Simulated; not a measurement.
# Au2La2Mg3S, RPBE: a self-consistent calculation at fixed positions

Program: an electronic-structure code (development build), plane waves with its own PAW datasets. The cell is a crystal's, with a point defect. It was generated, and needn't be a real material.

## Input

Lengths are in Å, energies in eV and positions fractional. Keys for the starting density, mixing and convergence are left out.

```yaml
crystal:
  lattice:
    - [4.599878, 0.015452, 0.154215]
    - [2.281792, -5.366654, -0.063037]
    - [-0.276259, -0.213772, -8.258127]
  atoms:
    - { symbol: Au, position: [0.777339, 0.424932, 0.747454] }
    - { symbol: Au, position: [0.218111, 0.545538, 0.266988] }
    - { symbol: La, position: [0.083576, 0.867116, 0.742901] }
    - { symbol: La, position: [0.939944, 0.100685, 0.238435] }
    - { symbol: Mg, position: [0.350482, 0.28334, 0.931879] }
    - { symbol: Mg, position: [0.659107, 0.685171, 0.442981] }
    - { symbol: Mg, position: [0.680664, 0.687254, 0.045053] }
    - { symbol: S, position: [0.37653, 0.278372, 0.547512] }
kpoints:
  mp_grid: { grid: [4, 4, 3], shift: [0.5, 0.5, 0.5] }
magnetization:
  spin_polarized: false
scf:
  occupations: { method: cold, width: 0.0105 }
  lower_state_search: "off"
hamiltonian:
  pseudopotentials: { kind: paw }
  xc: rpbe
basis:
  ecutwfc: 420
```

## Result

- Free energy: -45535.7238 eV per cell, -5691.9655 eV per atom (its zero depends on the PAW datasets)
- Energy extrapolated to zero smearing: -45535.7237 eV per cell
- Valence electrons: 96
- k-points at the start of the run: 24
- Spin: not polarised

Electrons near each atom are the smooth valence density's integral over a sphere (radii in Å: Au 1.40, La 1.40, Mg 1.40, S 1.32). The spheres may overlap, only waves up to 11 Å⁻¹ are summed, and the values aren't ionic charges.

| Atom | Electrons |
|---|---|
| Au 1 | 17.87 |
| Au 2 | 17.88 |
| La 3 | 8.15 |
| La 4 | 8.16 |
| Mg 5 | 8.89 |
| Mg 6 | 8.90 |
| Mg 7 | 8.89 |
| S 8 | 5.14 |

Long-wave Fourier components of the smooth valence density, as its integral over the cell times exp(-iG·r), in electrons:

| h k l | d, Å | Re | Im |
|---|---|---|---|
| 0 0 1 | 8.236 | 1.72 | -0.32 |
| 0 1 0 | 5.369 | -28.1 | 1.33 |
| 0 1 1 | 4.608 | 12.9 | -2.93 |
| 0 1 -1 | 4.395 | -10.6 | -5.29 |
| 1 0 0 | 4.229 | 1.18 | 4.11 |
| 1 1 0 | 4.216 | -0.17 | -2.43 |
| 0 0 2 | 4.118 | -19.6 | 5.96 |
| 1 0 -1 | 3.893 | 14.0 | -0.02 |
| 1 1 -1 | 3.817 | -20.8 | -1.57 |
| 1 1 1 | 3.692 | 12.9 | 4.53 |
| 1 0 1 | 3.643 | -15.8 | -2.13 |
| 0 1 2 | 3.352 | 12.4 | 0.80 |
| 0 1 -2 | 3.189 | 8.27 | 9.18 |
| 1 0 -2 | 3.079 | -27.3 | 8.22 |

This state isn't known to be the ground state.
